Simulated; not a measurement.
# Br8PdRu2Rb2, PBE: a self-consistent calculation at fixed positions

Program: an electronic-structure code (development build), plane waves with its own PAW datasets. The cell is a known structure type with other elements put in, then strained and with its atoms displaced. It was generated, and needn't be a real material.

## Input

Lengths are in Å, energies in eV and positions fractional. Keys for the starting density, mixing and convergence are left out.

```yaml
crystal:
  lattice:
    - [5.916842, 3.575435, 0.010329]
    - [5.880239, -3.514309, 0.133774]
    - [3.286267, 0.185599, -9.706609]
  atoms:
    - { symbol: Br, position: [0.942837, 0.893328, 0.707686] }
    - { symbol: Br, position: [0.107803, 0.097265, 0.319742] }
    - { symbol: Pd, position: [0.979499, 0.99679, 0.993055] }
    - { symbol: Br, position: [0.379551, 0.405505, 0.446136] }
    - { symbol: Br, position: [0.643223, 0.63981, 0.493745] }
    - { symbol: Br, position: [0.917201, 0.354474, 0.837974] }
    - { symbol: Br, position: [0.638975, 0.087457, 0.122454] }
    - { symbol: Br, position: [0.102615, 0.600478, 0.154198] }
    - { symbol: Br, position: [0.414325, 0.903379, 0.856067] }
    - { symbol: Ru, position: [0.128253, 0.126986, 0.614466] }
    - { symbol: Ru, position: [0.875588, 0.886906, 0.365835] }
    - { symbol: Rb, position: [0.436662, 0.379668, 0.837203] }
    - { symbol: Rb, position: [0.584192, 0.616689, 0.151519] }
kpoints:
  mp_grid: { grid: [3, 3, 2], shift: [0.0, 0.0, 0.0] }
magnetization:
  spin_polarized: false
scf:
  occupations: { method: cold, width: 0.0994 }
  lower_state_search: "off"
hamiltonian:
  pseudopotentials: { kind: paw }
  xc: pbe
basis:
  ecutwfc: 420
```

## Result

- Free energy: -47532.3670 eV per cell, -3656.3359 eV per atom (its zero depends on the PAW datasets)
- Energy extrapolated to zero smearing: -47532.3650 eV per cell
- Valence electrons: 124
- k-points at the start of the run: 10
- Spin: not polarised

Electrons near each atom are the smooth valence density's integral over a sphere (radii in Å: Br 1.40, Pd 1.40, Ru 1.40, Rb 1.40). The spheres may overlap, only waves up to 11 Å⁻¹ are summed, and the values aren't ionic charges.

| Atom | Electrons |
|---|---|
| Br 1 | 6.10 |
| Br 2 | 6.01 |
| Pd 3 | 17.30 |
| Br 4 | 5.95 |
| Br 5 | 5.96 |
| Br 6 | 6.07 |
| Br 7 | 6.25 |
| Br 8 | 6.01 |
| Br 9 | 6.02 |
| Ru 10 | 14.61 |
| Ru 11 | 14.53 |
| Rb 12 | 7.46 |
| Rb 13 | 7.47 |

Long-wave Fourier components of the smooth valence density, as its integral over the cell times exp(-iG·r), in electrons:

| h k l | d, Å | Re | Im |
|---|---|---|---|
| 0 0 1 | 9.742 | 3.27 | -1.52 |
| 0 1 0 | 5.995 | 27.8 | -0.02 |
| 1 0 0 | 5.988 | 25.4 | 2.44 |
| 1 1 1 | 5.679 | 30.3 | 5.91 |
| 1 0 1 | 5.611 | 11.5 | 5.48 |
| 1 1 0 | 5.610 | 20.0 | 1.68 |
| 0 1 1 | 5.446 | 18.4 | 2.53 |
| 0 0 2 | 4.871 | 6.51 | 5.54 |
| 0 1 -1 | 4.822 | -12.1 | -1.30 |
| 1 0 -1 | 4.710 | -12.9 | 3.66 |
| 1 1 2 | 4.415 | -4.55 | 1.40 |
| 1 1 -1 | 4.319 | -3.03 | 4.03 |
| 1 0 2 | 4.199 | -1.84 | 0.78 |
| 0 1 2 | 4.059 | 4.37 | 0.93 |

This state isn't known to be the ground state.
